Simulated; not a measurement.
# GaPd3N, revPBE0: a self-consistent calculation at fixed positions

Program: an electronic-structure code (development build), plane waves with its own PAW datasets. The cell is a known structure type with other elements put in, at an estimated volume. It was generated, and needn't be a real material.

## Input

Lengths are in Å, energies in eV and positions fractional. Keys for the starting density, mixing and convergence are left out.

```yaml
crystal:
  lattice:
    - [3.962074, 0.0, 0.0]
    - [0.0, 3.962074, 0.0]
    - [0.0, 0.0, 3.962074]
  atoms:
    - { symbol: Ga, position: [0.0, 0.0, 0.0], spin: 0.0 }
    - { symbol: Pd, position: [0.0, 0.5, 0.5], spin: 1.0 }
    - { symbol: Pd, position: [0.5, 0.0, 0.5], spin: 1.0 }
    - { symbol: Pd, position: [0.5, 0.5, 0.0], spin: 1.0 }
    - { symbol: "N", position: [0.5, 0.5, 0.5], spin: 0.0 }
kpoints:
  mp_grid: { grid: [3, 3, 3], shift: [0, 0, 0] }
magnetization:
  spin_polarized: true
scf:
  occupations: { method: fermi_dirac, width: 0.1167 }
hamiltonian:
  pseudopotentials: { kind: paw }
  xc: revpbe0
basis:
  ecutwfc: 420
```

## Result

The hybrid ran on the mesh above. Its free energy and density were then corrected to a 5×5×5 mesh, by adding the change that a revPBE run showed between the two meshes.

- Free energy: -25106.9092 eV per cell, -5021.3818 eV per atom (its zero depends on the PAW datasets)
- Valence electrons: 72
- k-points at the start of the run: 4
- Spin: collinear, with every site's spin moment under 0.01 μB

Electrons near each atom are the smooth valence density's integral over a sphere (radii in Å: Ga 1.40, Pd 1.40, N 1.02). The spheres may overlap, only waves up to 11 Å⁻¹ are summed, and the values aren't ionic charges.

| Atom | Electrons |
|---|---|
| Ga 1 | 11.88 |
| Pd 2 | 17.86 |
| Pd 3 | 17.86 |
| Pd 4 | 17.86 |
| N 5 | 5.31 |

Long-wave Fourier components of the smooth valence density, as its integral over the cell times exp(-iG·r), in electrons:

| h k l | d, Å | Re | Im |
|---|---|---|---|
| 0 0 1 | 3.962 | -7.52 | 0.00 |
| 0 1 0 | 3.962 | -7.52 | 0.00 |
| 1 0 0 | 3.962 | -7.52 | 0.00 |
| 0 1 1 | 2.802 | 0.71 | 0.00 |
| 0 1 -1 | 2.802 | 0.71 | 0.00 |
| 1 0 1 | 2.802 | 0.71 | 0.00 |
| 1 0 -1 | 2.802 | 0.71 | 0.00 |
| 1 1 0 | 2.802 | 0.71 | 0.00 |
| 1 -1 0 | 2.802 | 0.71 | 0.00 |
| 1 1 1 | 2.288 | 31.8 | 0.00 |
| 1 1 -1 | 2.288 | 31.8 | 0.00 |
| 1 -1 1 | 2.288 | 31.8 | 0.00 |
| 1 -1 -1 | 2.288 | 31.8 | 0.00 |
| 0 0 2 | 1.981 | 30.9 | 0.00 |

This state isn't known to be the ground state.
